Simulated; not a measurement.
# OsMgSr2O6, r2SCAN +U with spin-orbit coupling: a self-consistent calculation at fixed positions

Program: an electronic-structure code (development build), plane waves with its own PAW datasets. The cell is a known structure type with other elements put in, at an estimated volume. It was generated, and needn't be a real material.

## Input

Lengths are in Å, energies in eV and positions fractional. Keys for the starting density, mixing and convergence are left out.

```yaml
crystal:
  lattice:
    - [0.0, 4.04875883, 4.04875883]
    - [4.04875883, 0.0, 4.04875883]
    - [4.04875883, 4.04875883, 0.0]
  atoms:
    - { symbol: Os, position: [0.0, 0.0, 0.0] }
    - { symbol: Mg, position: [0.5, 0.5, 0.5] }
    - { symbol: Sr, position: [0.25, 0.25, 0.25] }
    - { symbol: Sr, position: [0.75, 0.75, 0.75] }
    - { symbol: O, position: [0.759338737, 0.240661263, 0.240661263] }
    - { symbol: O, position: [0.240661263, 0.759338737, 0.759338737] }
    - { symbol: O, position: [0.240661263, 0.759338737, 0.240661263] }
    - { symbol: O, position: [0.759338737, 0.240661263, 0.759338737] }
    - { symbol: O, position: [0.240661263, 0.240661263, 0.759338737] }
    - { symbol: O, position: [0.759338737, 0.759338737, 0.240661263] }
kpoints:
  mp_grid: { grid: [4, 4, 4], shift: [0.0, 0.0, 0.0] }
magnetization:
  noncollinear: true
  spin_orbit: true
scf:
  occupations: { method: fermi_dirac }
hamiltonian:
  pseudopotentials: { kind: paw_fr }
  xc: r2scan
  hubbard:
    projectors: all-electron-ortho-atomic
    sites: [{ species: Os, l: d, u_eff: 3.33 }]
basis:
  ecutwfc: 500
```

## Result

- Free energy: -23817.0921 eV per cell, -2381.7092 eV per atom (its zero depends on the PAW datasets)
- Energy extrapolated to zero smearing: -23817.0250 eV per cell
- Valence electrons: 82
- k-points at the start of the run: 36 (the crystal's symmetry wasn't imposed)
- Spin: spinor wavefunctions, with every site's spin moment under 0.01 μB

Electrons near each atom are the smooth valence density's integral over a sphere (radii in Å: Os 1.40, Mg 1.40, Sr 1.40, O 0.95). The spheres may overlap, only waves up to 11 Å⁻¹ are summed, and the values aren't ionic charges.

| Atom | Electrons |
|---|---|
| Os 1 | 15.57 |
| Mg 2 | 9.51 |
| Sr 3 | 7.97 |
| Sr 4 | 7.97 |
| O 5 | 5.72 |
| O 6 | 5.72 |
| O 7 | 5.72 |
| O 8 | 5.72 |
| O 9 | 5.72 |
| O 10 | 5.72 |

Eigenvalues of the Hubbard occupation matrices (spin and orbital together):

- Os 1 5d: 0.43 0.43 0.44 0.44 0.44 0.44 0.67 0.67 0.87 0.87

Long-wave Fourier components of the smooth valence density, as its integral over the cell times exp(-iG·r), in electrons:

| h k l | d, Å | Re | Im |
|---|---|---|---|
| 0 0 1 | 4.675 | 5.68 | 0.00 |
| 0 1 0 | 4.675 | 5.68 | 0.00 |
| 1 0 0 | 4.675 | 5.68 | 0.00 |
| 1 1 1 | 4.675 | 5.67 | 0.00 |
| 0 1 1 | 4.049 | 17.3 | 0.00 |
| 1 0 1 | 4.049 | 17.3 | 0.00 |
| 1 1 0 | 4.049 | 17.3 | 0.00 |
| 0 1 -1 | 2.863 | 15.4 | 0.00 |
| 1 0 -1 | 2.863 | 15.4 | 0.00 |
| 1 1 2 | 2.863 | 15.3 | 0.00 |
| 1 -1 0 | 2.863 | 15.4 | 0.00 |
| 1 2 1 | 2.863 | 15.3 | 0.00 |
| 2 1 1 | 2.863 | 15.3 | 0.00 |
| 0 1 2 | 2.442 | 0.07 | 0.00 |

A later search on this cell and these settings reached a state 48 meV per atom lower, so the state above isn't the ground state.
